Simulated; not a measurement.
# O6YbSn2Re, r2SCAN: a self-consistent calculation at fixed positions

Program: an electronic-structure code (development build), plane waves with its own PAW datasets. The cell is a known structure type with other elements put in, at an estimated volume. It was generated, and needn't be a real material.

## Input

Lengths are in Å, energies in eV and positions fractional. Keys for the starting density, mixing and convergence are left out.

```yaml
crystal:
  lattice:
    - [0.0, 3.957477, 3.957477]
    - [3.957477, 0.0, 3.957477]
    - [3.957477, 3.957477, 0.0]
  atoms:
    - { symbol: O, position: [0.75, 0.25, 0.25] }
    - { symbol: O, position: [0.25, 0.75, 0.25] }
    - { symbol: O, position: [0.25, 0.75, 0.75] }
    - { symbol: O, position: [0.75, 0.25, 0.75] }
    - { symbol: O, position: [0.25, 0.25, 0.75] }
    - { symbol: O, position: [0.75, 0.75, 0.25] }
    - { symbol: Yb, position: [0.5, 0.5, 0.5] }
    - { symbol: Sn, position: [0.25, 0.25, 0.25] }
    - { symbol: Sn, position: [0.75, 0.75, 0.75] }
    - { symbol: Re, position: [0.0, 0.0, 0.0] }
kpoints:
  mp_grid: { grid: [4, 4, 4], shift: [0.0, 0.0, 0.0] }
magnetization:
  spin_polarized: false
scf:
  occupations: { method: fermi_dirac }
  lower_state_search: standard
hamiltonian:
  pseudopotentials: { kind: paw }
  xc: r2scan
basis:
  ecutwfc: 500
```

## Result

- Free energy: -40174.4231 eV per cell, -4017.4423 eV per atom (its zero depends on the PAW datasets)
- Energy extrapolated to zero smearing: -40174.3335 eV per cell
- Valence electrons: 103
- k-points at the start of the run: 8
- Spin: not polarised

Electrons near each atom are the smooth valence density's integral over a sphere (radii in Å: O 0.95, Yb 1.40, Sn 1.40, Re 1.40). The spheres may overlap, only waves up to 11 Å⁻¹ are summed, and the values aren't ionic charges.

| Atom | Electrons |
|---|---|
| O 1 | 5.79 |
| O 2 | 5.79 |
| O 3 | 5.79 |
| O 4 | 5.79 |
| O 5 | 5.79 |
| O 6 | 5.79 |
| Yb 7 | 23.47 |
| Sn 8 | 11.86 |
| Sn 9 | 11.86 |
| Re 10 | 14.29 |

Long-wave Fourier components of the smooth valence density, as its integral over the cell times exp(-iG·r), in electrons:

| h k l | d, Å | Re | Im |
|---|---|---|---|
| 0 0 1 | 4.570 | -8.82 | 0.00 |
| 0 1 0 | 4.570 | -8.82 | 0.00 |
| 1 0 0 | 4.570 | -8.82 | 0.00 |
| 1 1 1 | 4.570 | -8.82 | 0.00 |
| 0 1 1 | 3.958 | 19.8 | 0.00 |
| 1 0 1 | 3.958 | 19.8 | 0.00 |
| 1 1 0 | 3.958 | 19.8 | 0.00 |
| 0 1 -1 | 2.798 | 29.8 | 0.00 |
| 1 0 -1 | 2.798 | 29.8 | 0.00 |
| 1 1 2 | 2.798 | 29.8 | 0.00 |
| 1 2 1 | 2.798 | 29.8 | 0.00 |
| 1 -1 0 | 2.798 | 29.8 | 0.00 |
| 2 1 1 | 2.798 | 29.8 | 0.00 |
| 1 2 2 | 2.386 | -7.85 | 0.00 |

This state isn't known to be the ground state.
